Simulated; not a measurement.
# NaO11Sc2Pd, r2SCAN: a self-consistent calculation at fixed positions

Program: an electronic-structure code (development build), plane waves with its own PAW datasets. The cell is a known structure type with other elements put in, at an estimated volume. It was generated, and needn't be a real material.

## Input

Lengths are in Å, energies in eV and positions fractional. Keys for the starting density, mixing and convergence are left out.

```yaml
crystal:
  lattice:
    - [5.454178, -1.876948, 4.695464]
    - [-0.758561, 5.411167, 0.0]
    - [-2.067724, -1.876948, 4.695464]
  atoms:
    - { symbol: Na, position: [0.0, 0.0, 0.0] }
    - { symbol: O, position: [0.3479, 0.7396, 0.2608] }
    - { symbol: O, position: [0.6521, 0.2604, 0.7392] }
    - { symbol: O, position: [0.5, 0.5, 0.5] }
    - { symbol: O, position: [0.6985, 0.2033, 0.2204] }
    - { symbol: O, position: [0.3015, 0.7967, 0.7796] }
    - { symbol: Sc, position: [0.2313, 0.4993, 0.5007] }
    - { symbol: Sc, position: [0.7687, 0.5007, 0.4993] }
    - { symbol: Pd, position: [0.5, 0.0, 0.0] }
    - { symbol: O, position: [0.9998, 0.3344, 0.3351] }
    - { symbol: O, position: [0.0002, 0.6656, 0.6649] }
    - { symbol: O, position: [0.3011, 0.2207, 0.2026] }
    - { symbol: O, position: [0.6989, 0.7793, 0.7974] }
    - { symbol: O, position: [0.1098, 0.2662, 0.7336] }
    - { symbol: O, position: [0.8902, 0.7338, 0.2664] }
kpoints:
  mp_grid: { grid: [3, 4, 4], shift: [0.0, 0.5, 0.5] }
magnetization:
  spin_polarized: false
scf:
  occupations: { method: cold, width: 0.024 }
  lower_state_search: "off"
hamiltonian:
  pseudopotentials: { kind: paw }
  xc: r2scan
basis:
  ecutwfc: 500
```

## Result

- Free energy: -18983.4937 eV per cell, -1265.5662 eV per atom (its zero depends on the PAW datasets)
- Energy extrapolated to zero smearing: -18983.4940 eV per cell
- Valence electrons: 115
- k-points at the start of the run: 24
- Spin: not polarised

Electrons near each atom are the smooth valence density's integral over a sphere (radii in Å: Na 1.40, O 0.95, Sc 1.40, Pd 1.40). The spheres may overlap, only waves up to 11 Å⁻¹ are summed, and the values aren't ionic charges.

| Atom | Electrons |
|---|---|
| Na 1 | 8.68 |
| O 2 | 5.47 |
| O 3 | 5.47 |
| O 4 | 5.41 |
| O 5 | 5.46 |
| O 6 | 5.46 |
| Sc 7 | 11.37 |
| Sc 8 | 11.37 |
| Pd 9 | 17.36 |
| O 10 | 5.44 |
| O 11 | 5.44 |
| O 12 | 5.46 |
| O 13 | 5.46 |
| O 14 | 5.43 |
| O 15 | 5.43 |

Long-wave Fourier components of the smooth valence density, as its integral over the cell times exp(-iG·r), in electrons:

| h k l | d, Å | Re | Im |
|---|---|---|---|
| 1 0 0 | 6.685 | -4.85 | 0.00 |
| 0 1 0 | 5.025 | -2.14 | 0.00 |
| 0 0 1 | 5.024 | -2.16 | 0.00 |
| 1 -1 0 | 4.696 | -12.4 | 0.00 |
| 1 0 1 | 4.696 | -12.4 | 0.00 |
| 1 -1 1 | 4.323 | -6.04 | 0.00 |
| 0 1 -1 | 3.940 | 50.9 | 0.00 |
| 1 1 0 | 3.566 | -7.71 | 0.00 |
| 1 0 -1 | 3.566 | -7.77 | 0.00 |
| 2 -1 1 | 3.384 | 1.86 | 0.00 |
| 2 0 0 | 3.342 | 3.41 | 0.00 |
| 0 1 1 | 3.261 | 34.7 | 0.00 |
| 2 -1 0 | 3.230 | 36.7 | 0.00 |
| 2 0 1 | 3.230 | 36.6 | 0.00 |

This state isn't known to be the ground state.
